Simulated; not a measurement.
# Cu2Ba2Sn6Y2, a composed functional: a self-consistent calculation at fixed positions

Program: an electronic-structure code (development build), plane waves with its own PAW datasets. The cell is a known structure type with other elements put in, then strained and with its atoms displaced. It was generated, and needn't be a real material.

## Input

Lengths are in Å, energies in eV and positions fractional. Keys for the starting density, mixing and convergence are left out.

```yaml
crystal:
  lattice:
    - [4.3272, 0.015056, 0.03821]
    - [2.138446, -6.922093, 0.090701]
    - [-0.097995, 0.109901, -10.670716]
  atoms:
    - { symbol: Cu, position: [0.452407, 0.076273, 0.758184] }
    - { symbol: Cu, position: [0.535089, 0.924404, 0.247826] }
    - { symbol: Ba, position: [0.747469, 0.511587, 0.745859] }
    - { symbol: Ba, position: [0.241526, 0.50506, 0.24779] }
    - { symbol: Sn, position: [0.384822, 0.25768, 0.939536] }
    - { symbol: Sn, position: [0.640858, 0.721212, 0.4453] }
    - { symbol: Sn, position: [0.644701, 0.723295, 0.061567] }
    - { symbol: Sn, position: [0.351143, 0.265002, 0.554576] }
    - { symbol: "Y", position: [0.006259, 0.001967, 0.006086] }
    - { symbol: "Y", position: [0.995212, 0.991633, 0.495353] }
    - { symbol: Sn, position: [0.060402, 0.8698, 0.747347] }
    - { symbol: Sn, position: [0.926864, 0.144745, 0.256636] }
kpoints:
  mp_grid: { grid: [4, 3, 2], shift: [0.0, 0.0, 0.0] }
magnetization:
  spin_polarized: false
scf:
  occupations: { method: fermi_dirac, width: 0.0397 }
  lower_state_search: "off"
hamiltonian:
  pseudopotentials: { kind: paw }
  xc: { exchange: r2scan, correlation: pbe }
basis:
  ecutwfc: 500
```

## Result

- Free energy: -69137.2759 eV per cell, -5761.4397 eV per atom (its zero depends on the PAW datasets)
- Energy extrapolated to zero smearing: -69137.2476 eV per cell
- Valence electrons: 164
- k-points at the start of the run: 14
- Spin: not polarised

Electrons near each atom are the smooth valence density's integral over a sphere (radii in Å: Cu 1.40, Ba 1.40, Sn 1.40, Y 1.40). The spheres may overlap, only waves up to 11 Å⁻¹ are summed, and the values aren't ionic charges.

| Atom | Electrons |
|---|---|
| Cu 1 | 18.79 |
| Cu 2 | 18.68 |
| Ba 3 | 7.43 |
| Ba 4 | 7.45 |
| Sn 5 | 12.43 |
| Sn 6 | 12.37 |
| Sn 7 | 12.37 |
| Sn 8 | 12.32 |
| Y 9 | 9.06 |
| Y 10 | 9.13 |
| Sn 11 | 12.45 |
| Sn 12 | 12.45 |

Long-wave Fourier components of the smooth valence density, as its integral over the cell times exp(-iG·r), in electrons:

| h k l | d, Å | Re | Im |
|---|---|---|---|
| 0 0 1 | 10.668 | -0.07 | -0.81 |
| 0 1 0 | 6.928 | 44.8 | 0.10 |
| 0 1 -1 | 5.866 | -13.2 | -1.78 |
| 0 1 1 | 5.756 | 15.9 | 0.41 |
| 0 0 2 | 5.334 | -19.9 | 1.08 |
| 0 1 -2 | 4.269 | -24.2 | -1.97 |
| 0 1 2 | 4.185 | -17.9 | 2.06 |
| 1 0 0 | 4.139 | -24.9 | 0.44 |
| 1 1 0 | 4.121 | -27.1 | -1.60 |
| 1 1 -1 | 3.875 | 15.3 | 1.71 |
| 1 0 -1 | 3.873 | -19.6 | 0.87 |
| 1 0 1 | 3.844 | 14.3 | -0.01 |
| 1 1 1 | 3.814 | -16.3 | -0.10 |
| 0 0 3 | 3.556 | -3.34 | -1.22 |

This state isn't known to be the ground state.
